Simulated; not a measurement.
# Ni8Ga2Y2, r2SCAN: a self-consistent calculation at fixed positions

Program: an electronic-structure code (development build), plane waves with its own PAW datasets. The cell is a known structure type with other elements put in, then strained and with its atoms displaced. It was generated, and needn't be a real material.

## Input

Lengths are in Å, energies in eV and positions fractional. Keys for the starting density, mixing and convergence are left out.

```yaml
crystal:
  lattice:
    - [5.099734, -0.001652, -0.036456]
    - [-2.551297, 4.377244, -0.100156]
    - [-0.050177, -0.188146, 7.304807]
  atoms:
    - { symbol: Ni, position: [0.328161, 0.671176, 0.004273] }
    - { symbol: Ni, position: [0.6656, 0.332919, 0.991016] }
    - { symbol: Ga, position: [0.338356, 0.664838, 0.508184] }
    - { symbol: Ga, position: [0.669992, 0.334541, 0.504679] }
    - { symbol: "Y", position: [0.004671, 0.989685, 0.49977] }
    - { symbol: "Y", position: [0.997385, 0.003641, 0.004622] }
    - { symbol: Ni, position: [0.509919, 0.020429, 0.274699] }
    - { symbol: Ni, position: [0.48712, 0.49315, 0.275501] }
    - { symbol: Ni, position: [0.990761, 0.491251, 0.280352] }
    - { symbol: Ni, position: [0.000985, 0.500375, 0.718169] }
    - { symbol: Ni, position: [0.49245, 0.490713, 0.714973] }
    - { symbol: Ni, position: [0.504481, 0.002243, 0.726611] }
kpoints:
  mp_grid: { grid: [4, 4, 3], shift: [0.5, 0.0, 0.5] }
magnetization:
  spin_polarized: false
scf:
  occupations: { method: fermi_dirac }
  lower_state_search: "off"
hamiltonian:
  pseudopotentials: { kind: paw }
  xc: r2scan
basis:
  ecutwfc: 500
```

## Result

- Free energy: -62064.5923 eV per cell, -5172.0494 eV per atom (its zero depends on the PAW datasets)
- Energy extrapolated to zero smearing: -62064.4806 eV per cell
- Valence electrons: 192
- k-points at the start of the run: 24
- Spin: not polarised

Electrons near each atom are the smooth valence density's integral over a sphere (radii in Å: Ni 1.38, Ga 1.40, Y 1.40). The spheres may overlap, only waves up to 11 Å⁻¹ are summed, and the values aren't ionic charges.

| Atom | Electrons |
|---|---|
| Ni 1 | 17.69 |
| Ni 2 | 17.73 |
| Ga 3 | 13.43 |
| Ga 4 | 13.55 |
| Y 5 | 8.94 |
| Y 6 | 8.81 |
| Ni 7 | 18.13 |
| Ni 8 | 18.09 |
| Ni 9 | 18.13 |
| Ni 10 | 18.28 |
| Ni 11 | 18.31 |
| Ni 12 | 18.20 |

Long-wave Fourier components of the smooth valence density, as its integral over the cell times exp(-iG·r), in electrons:

| h k l | d, Å | Re | Im |
|---|---|---|---|
| 0 0 1 | 7.296 | -8.24 | 0.99 |
| 1 -1 0 | 4.407 | -43.6 | -1.03 |
| 1 0 0 | 4.403 | -42.7 | 0.10 |
| 0 1 0 | 4.372 | -42.9 | -4.16 |
| 0 1 -1 | 3.841 | 4.22 | 0.96 |
| 1 0 -1 | 3.836 | -0.09 | 0.49 |
| 1 -1 1 | 3.797 | -0.82 | -0.79 |
| 1 -1 -1 | 3.749 | -1.43 | 1.16 |
| 1 0 1 | 3.707 | -0.01 | -1.04 |
| 0 1 1 | 3.666 | 1.29 | -0.09 |
| 0 0 2 | 3.648 | -20.8 | -2.80 |
| 0 1 -2 | 2.877 | 9.10 | 2.15 |
| 1 0 -2 | 2.864 | 16.1 | -1.41 |
| 1 -1 2 | 2.830 | 15.0 | -1.53 |

This state isn't known to be the ground state.
